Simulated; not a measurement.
# Ag2Al2S4, a composed functional: a self-consistent calculation at fixed positions

Program: an electronic-structure code (development build), plane waves with its own PAW datasets. The cell is a crystal's, with a point defect. It was generated, and needn't be a real material.

## Input

Lengths are in Å, energies in eV and positions fractional. Keys for the starting density, mixing and convergence are left out.

```yaml
crystal:
  lattice:
    - [-0.123965, 5.58329, 0.092626]
    - [5.987736, -0.123965, -0.084819]
    - [3.00829, 2.646226, -5.047928]
  atoms:
    - { symbol: Ag, position: [0.997157, 0.994601, 0.014126] }
    - { symbol: Ag, position: [0.73876, 0.279626, 0.477229] }
    - { symbol: Al, position: [0.479642, 0.463894, 0.982309] }
    - { symbol: S, position: [0.247637, 0.74628, 0.479664] }
    - { symbol: S, position: [0.364564, 0.405336, 0.740416] }
    - { symbol: S, position: [0.585276, 0.122058, 0.281042] }
    - { symbol: S, position: [0.896959, 0.827961, 0.742701] }
    - { symbol: Al, position: [0.1827, 0.646702, 0.262984] }
kpoints:
  mp_grid: { grid: [4, 4, 4], shift: [0.5, 0.0, 0.5] }
magnetization:
  spin_polarized: false
scf:
  occupations: { method: fermi_dirac }
  lower_state_search: "off"
hamiltonian:
  pseudopotentials: { kind: paw }
  xc: { exchange: r2scan, correlation: pbe }
basis:
  ecutwfc: 500
```

## Result

- Free energy: -19908.7825 eV per cell, -2488.5978 eV per atom (its zero depends on the PAW datasets)
- Energy extrapolated to zero smearing: -19908.7267 eV per cell
- Valence electrons: 68
- k-points at the start of the run: 32
- Spin: not polarised

Electrons near each atom are the smooth valence density's integral over a sphere (radii in Å: Ag 1.40, Al 1.40, S 1.32). The spheres may overlap, only waves up to 11 Å⁻¹ are summed, and the values aren't ionic charges.

| Atom | Electrons |
|---|---|
| Ag 1 | 18.05 |
| Ag 2 | 18.14 |
| Al 3 | 2.36 |
| S 4 | 5.68 |
| S 5 | 5.62 |
| S 6 | 5.51 |
| S 7 | 5.27 |
| Al 8 | 2.72 |

Long-wave Fourier components of the smooth valence density, as the integral over the cell of the density times exp(-iG·r), in electrons:

| h k l | d, Å | Re | Im |
|---|---|---|---|
| 0 1 1 | 5.211 | 12.5 | 7.15 |
| 0 1 0 | 5.084 | 12.1 | -11.7 |
| 0 0 1 | 5.048 | -4.12 | -1.35 |
| 1 0 0 | 4.950 | 11.0 | 11.9 |
| 1 0 1 | 4.817 | 19.3 | -9.57 |
| 1 -1 0 | 4.168 | 0.16 | -5.48 |
| 1 1 1 | 3.996 | -5.39 | -2.03 |
| 1 -1 -1 | 3.285 | 30.6 | -7.16 |
| 1 -1 1 | 3.147 | 28.6 | 12.8 |
| 1 1 0 | 3.140 | 28.7 | 8.37 |
| 1 1 2 | 3.127 | 28.6 | -6.98 |
| 0 2 1 | 2.991 | 20.2 | -2.51 |
| 0 1 2 | 2.969 | 12.7 | -10.8 |
| 1 0 -1 | 2.924 | 10.5 | -11.1 |

This state isn't known to be the ground state.
